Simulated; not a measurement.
# As2Te4Sn, PBE: a self-consistent calculation at fixed positions

Program: an electronic-structure code (development build), plane waves with its own PAW datasets. The cell is a known structure type with other elements put in, at an estimated volume. It was generated, and needn't be a real material.

## Input

Lengths are in Å, energies in eV and positions fractional. Keys for the starting density, mixing and convergence are left out.

```yaml
crystal:
  lattice:
    - [4.151539, 0.0, 0.0]
    - [-2.075769, 3.595338, 0.0]
    - [-2.075769, 1.198446, 13.388953]
  atoms:
    - { symbol: As, position: [0.432, 0.568, 0.296] }
    - { symbol: As, position: [0.568, 0.432, 0.704] }
    - { symbol: Te, position: [0.146, 0.854, 0.438] }
    - { symbol: Te, position: [0.854, 0.146, 0.562] }
    - { symbol: Sn, position: [0.0, 0.0, 0.0] }
    - { symbol: Te, position: [0.284, 0.716, 0.852] }
    - { symbol: Te, position: [0.716, 0.284, 0.148] }
kpoints:
  mp_grid: { grid: [5, 5, 2], shift: [0.5, 0.5, 0.5] }
magnetization:
  spin_polarized: false
scf:
  occupations: { method: fermi_dirac }
  lower_state_search: "off"
hamiltonian:
  pseudopotentials: { kind: paw }
  xc: pbe
basis:
  ecutwfc: 420
```

## Result

- Free energy: -43655.5717 eV per cell, -6236.5102 eV per atom (its zero depends on the PAW datasets)
- Energy extrapolated to zero smearing: -43655.5263 eV per cell
- Valence electrons: 108
- k-points at the start of the run: 15
- Spin: not polarised

Electrons near each atom are the smooth valence density's integral over a sphere (radii in Å: As 1.40, Te 1.40, Sn 1.40). The spheres may overlap, only waves up to 11 Å⁻¹ are summed, and the values aren't ionic charges.

| Atom | Electrons |
|---|---|
| As 1 | 13.64 |
| As 2 | 13.64 |
| Te 3 | 14.06 |
| Te 4 | 14.06 |
| Sn 5 | 12.08 |
| Te 6 | 14.03 |
| Te 7 | 14.03 |

Long-wave Fourier components of the smooth valence density, as its integral over the cell times exp(-iG·r), in electrons:

| h k l | d, Å | Re | Im |
|---|---|---|---|
| 0 0 1 | 13.389 | -4.93 | 0.00 |
| 0 0 2 | 6.694 | 1.36 | 0.00 |
| 0 0 3 | 4.463 | -3.30 | 0.00 |
| 1 0 0 | 3.581 | -2.38 | 0.00 |
| 1 -1 -1 | 3.581 | -2.37 | 0.00 |
| 0 1 0 | 3.581 | -2.38 | 0.00 |
| 1 0 -1 | 3.539 | -1.28 | 0.00 |
| 1 -1 0 | 3.539 | -1.28 | 0.00 |
| 0 1 1 | 3.539 | -1.28 | 0.00 |
| 1 0 1 | 3.385 | 1.72 | 0.00 |
| 1 -1 -2 | 3.385 | 1.71 | 0.00 |
| 0 1 -1 | 3.385 | 1.72 | 0.00 |
| 0 0 4 | 3.347 | 0.42 | 0.00 |
| 1 0 -2 | 3.282 | -0.20 | 0.00 |

This state isn't known to be the ground state.
